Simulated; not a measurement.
# LaOsSi2Ru2, PBE0: a self-consistent calculation at fixed positions

Program: an electronic-structure code (development build), plane waves with its own PAW datasets. The cell is a known structure type with other elements put in, at an estimated volume. It was generated, and needn't be a real material.

## Input

Lengths are in Å, energies in eV and positions fractional. Keys for the starting density, mixing and convergence are left out.

```yaml
crystal:
  lattice:
    - [4.366329, 0.0, 0.0]
    - [0.0, 4.366329, 0.0]
    - [0.0, 0.0, 5.870823]
  atoms:
    - { symbol: La, position: [0.0, 0.0, 0.5] }
    - { symbol: Os, position: [0.0, 0.0, 0.0] }
    - { symbol: Si, position: [0.5, 0.5, 0.2537] }
    - { symbol: Si, position: [0.5, 0.5, 0.7463] }
    - { symbol: Ru, position: [0.0, 0.5, 0.0] }
    - { symbol: Ru, position: [0.5, 0.0, 0.0] }
kpoints:
  mp_grid: { grid: [3, 3, 2], shift: [0, 0, 0] }
magnetization:
  spin_polarized: false
scf:
  occupations: { method: gaussian, width: 0.024 }
hamiltonian:
  pseudopotentials: { kind: paw }
  xc: pbe0
basis:
  ecutwfc: 420
```

## Result

The hybrid ran on the mesh above. Its free energy and density were then corrected to a 4×4×3 mesh, by adding the change that a PBE run showed between the two meshes.

- Free energy: -30666.0186 eV per cell, -5111.0031 eV per atom (its zero depends on the PAW datasets)
- Valence electrons: 67
- k-points at the start of the run: 6
- Spin: not polarised

Electrons near each atom are the smooth valence density's integral over a sphere (radii in Å: La 1.40, Os 1.40, Si 1.40, Ru 1.40). The spheres may overlap, only waves up to 11 Å⁻¹ are summed, and the values aren't ionic charges.

| Atom | Electrons |
|---|---|
| La 1 | 8.16 |
| Os 2 | 16.22 |
| Si 3 | 3.23 |
| Si 4 | 3.23 |
| Ru 5 | 15.99 |
| Ru 6 | 15.99 |

Long-wave Fourier components of the smooth valence density, as its integral over the cell times exp(-iG·r), in electrons:

| h k l | d, Å | Re | Im |
|---|---|---|---|
| 0 0 1 | 5.871 | 33.2 | 0.00 |
| 0 1 0 | 4.366 | 14.2 | 0.00 |
| 1 0 0 | 4.366 | 14.2 | 0.00 |
| 0 1 1 | 3.504 | 5.53 | 0.00 |
| 0 1 -1 | 3.504 | 5.53 | 0.00 |
| 1 0 1 | 3.504 | 5.53 | 0.00 |
| 1 0 -1 | 3.504 | 5.53 | 0.00 |
| 1 1 0 | 3.087 | -4.13 | 0.00 |
| 1 -1 0 | 3.087 | -4.13 | 0.00 |
| 0 0 2 | 2.935 | 29.4 | 0.00 |
| 1 1 1 | 2.733 | -12.8 | 0.00 |
| 1 1 -1 | 2.733 | -12.8 | 0.00 |
| 1 -1 1 | 2.733 | -12.8 | 0.00 |
| 1 -1 -1 | 2.733 | -12.8 | 0.00 |

This state isn't known to be the ground state.
